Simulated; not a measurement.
# Fe2H2Ge2Co2, a composed functional: a self-consistent calculation at fixed positions

Program: an electronic-structure code (development build), plane waves with its own PAW datasets. The cell is a known structure type with other elements put in, then strained and with its atoms displaced. It was generated, and needn't be a real material.

## Input

Lengths are in Å, energies in eV and positions fractional. Keys for the starting density, mixing and convergence are left out.

```yaml
crystal:
  lattice:
    - [3.513406, 0.041161, 0.00567]
    - [0.041161, 3.47732, 0.007384]
    - [0.010856, 0.014137, 6.705094]
  atoms:
    - { symbol: Fe, position: [0.276088, 0.278663, 0.678213] }
    - { symbol: Fe, position: [0.740577, 0.760429, 0.307459] }
    - { symbol: H, position: [0.244388, 0.803751, 0.496018] }
    - { symbol: H, position: [0.740924, 0.271827, 0.493259] }
    - { symbol: Ge, position: [0.24994, 0.218743, 0.171445] }
    - { symbol: Ge, position: [0.742554, 0.785303, 0.819698] }
    - { symbol: Co, position: [0.827962, 0.212853, 0.005183] }
    - { symbol: Co, position: [0.249367, 0.761898, 0.021594] }
kpoints:
  mp_grid: { grid: [5, 5, 3], shift: [0.5, 0.0, 0.0] }
magnetization:
  spin_polarized: false
scf:
  occupations: { method: fermi_dirac, width: 0.0701 }
  lower_state_search: "off"
hamiltonian:
  pseudopotentials: { kind: paw }
  xc: { exchange: { pbe: 0.13, b88: 0.87 }, correlation: lyp }
basis:
  ecutwfc: 420
```

## Result

- Free energy: -27871.4230 eV per cell, -3483.9279 eV per atom (its zero depends on the PAW datasets)
- Energy extrapolated to zero smearing: -27871.3198 eV per cell
- Valence electrons: 96
- k-points at the start of the run: 38
- Spin: not polarised

Electrons near each atom are the smooth valence density's integral over a sphere (radii in Å: Fe 1.40, H 0.66, Ge 1.40, Co 1.39). The spheres may overlap, only waves up to 11 Å⁻¹ are summed, and the values aren't ionic charges.

| Atom | Electrons |
|---|---|
| Fe 1 | 15.44 |
| Fe 2 | 15.61 |
| H 3 | 0.58 |
| H 4 | 0.59 |
| Ge 5 | 15.02 |
| Ge 6 | 13.93 |
| Co 7 | 18.45 |
| Co 8 | 18.35 |

Long-wave Fourier components of the smooth valence density, as its integral over the cell times exp(-iG·r), in electrons:

| h k l | d, Å | Re | Im |
|---|---|---|---|
| 0 0 1 | 6.705 | 29.7 | -2.95 |
| 1 0 0 | 3.513 | 3.21 | -1.48 |
| 0 1 0 | 3.477 | 7.30 | 0.41 |
| 0 0 2 | 3.353 | -1.26 | -6.61 |
| 1 0 1 | 3.116 | 9.43 | -2.73 |
| 1 0 -1 | 3.107 | 4.77 | 0.70 |
| 0 1 1 | 3.092 | 11.7 | -1.96 |
| 0 1 -1 | 3.081 | 0.95 | 3.19 |
| 1 1 0 | 2.501 | -13.2 | -0.64 |
| 1 -1 0 | 2.442 | 15.8 | 8.30 |
| 1 0 2 | 2.429 | -23.2 | -2.85 |
| 1 0 -2 | 2.421 | 37.3 | -3.28 |
| 0 1 2 | 2.418 | -23.1 | -0.78 |
| 0 1 -2 | 2.408 | 27.1 | -3.71 |

This state isn't known to be the ground state.
